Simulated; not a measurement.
# Au2Ba4S8, r2SCAN: a self-consistent calculation at fixed positions

Program: an electronic-structure code (development build), plane waves with its own PAW datasets. The cell is a known structure type with other elements put in, at an estimated volume. It was generated, and needn't be a real material.

## Input

Lengths are in Å, energies in eV and positions fractional. Keys for the starting density, mixing and convergence are left out.

```yaml
crystal:
  lattice:
    - [0.0, 5.82713, 5.82713]
    - [5.82713, 0.0, 5.82713]
    - [5.82713, 5.82713, 0.0]
  atoms:
    - { symbol: Au, position: [0.0, 0.0, 0.0] }
    - { symbol: Au, position: [0.25, 0.25, 0.25] }
    - { symbol: Ba, position: [0.625, 0.625, 0.625] }
    - { symbol: Ba, position: [0.125, 0.625, 0.625] }
    - { symbol: Ba, position: [0.625, 0.625, 0.125] }
    - { symbol: Ba, position: [0.625, 0.125, 0.625] }
    - { symbol: S, position: [0.3863, 0.3863, 0.3863] }
    - { symbol: S, position: [0.4089, 0.8637, 0.8637] }
    - { symbol: S, position: [0.3863, 0.3863, 0.8411] }
    - { symbol: S, position: [0.8637, 0.4089, 0.8637] }
    - { symbol: S, position: [0.8411, 0.3863, 0.3863] }
    - { symbol: S, position: [0.8637, 0.8637, 0.8637] }
    - { symbol: S, position: [0.3863, 0.8411, 0.3863] }
    - { symbol: S, position: [0.8637, 0.8637, 0.4089] }
kpoints:
  mp_grid: { grid: [3, 3, 3], shift: [0.0, 0.0, 0.0] }
magnetization:
  spin_polarized: false
scf:
  occupations: { method: fermi_dirac }
  lower_state_search: "off"
hamiltonian:
  pseudopotentials: { kind: paw }
  xc: r2scan
basis:
  ecutwfc: 500
```

## Result

- Free energy: -57435.9094 eV per cell, -4102.5650 eV per atom (its zero depends on the PAW datasets)
- Energy extrapolated to zero smearing: -57435.5391 eV per cell
- Valence electrons: 126
- k-points at the start of the run: 4
- Spin: not polarised

Electrons near each atom are the smooth valence density's integral over a sphere (radii in Å: Au 1.40, Ba 1.40, S 1.32). The spheres may overlap, only waves up to 11 Å⁻¹ are summed, and the values aren't ionic charges.

| Atom | Electrons |
|---|---|
| Au 1 | 17.48 |
| Au 2 | 17.48 |
| Ba 3 | 7.59 |
| Ba 4 | 7.59 |
| Ba 5 | 7.59 |
| Ba 6 | 7.59 |
| S 7 | 5.28 |
| S 8 | 5.28 |
| S 9 | 5.28 |
| S 10 | 5.28 |
| S 11 | 5.28 |
| S 12 | 5.28 |
| S 13 | 5.28 |
| S 14 | 5.28 |

Long-wave Fourier components of the smooth valence density, as its integral over the cell times exp(-iG·r), in electrons:

| h k l | d, Å | Re | Im |
|---|---|---|---|
| 0 0 1 | 6.729 | 2.98 | -2.98 |
| 0 1 0 | 6.729 | 2.98 | -2.98 |
| 1 0 0 | 6.729 | 2.98 | -2.98 |
| 1 1 1 | 6.729 | 2.98 | 2.98 |
| 0 1 -1 | 4.120 | 29.4 | 0.00 |
| 1 0 -1 | 4.120 | 29.4 | 0.00 |
| 1 1 2 | 4.120 | 29.4 | 0.00 |
| 1 2 1 | 4.120 | 29.4 | 0.00 |
| 1 -1 0 | 4.120 | 29.4 | 0.00 |
| 2 1 1 | 4.120 | 29.4 | 0.00 |
| 0 1 2 | 3.514 | 18.7 | 18.7 |
| 0 2 1 | 3.514 | 18.7 | 18.7 |
| 1 0 2 | 3.514 | 18.7 | 18.7 |
| 1 1 -1 | 3.514 | 18.7 | -18.7 |

This state isn't known to be the ground state.
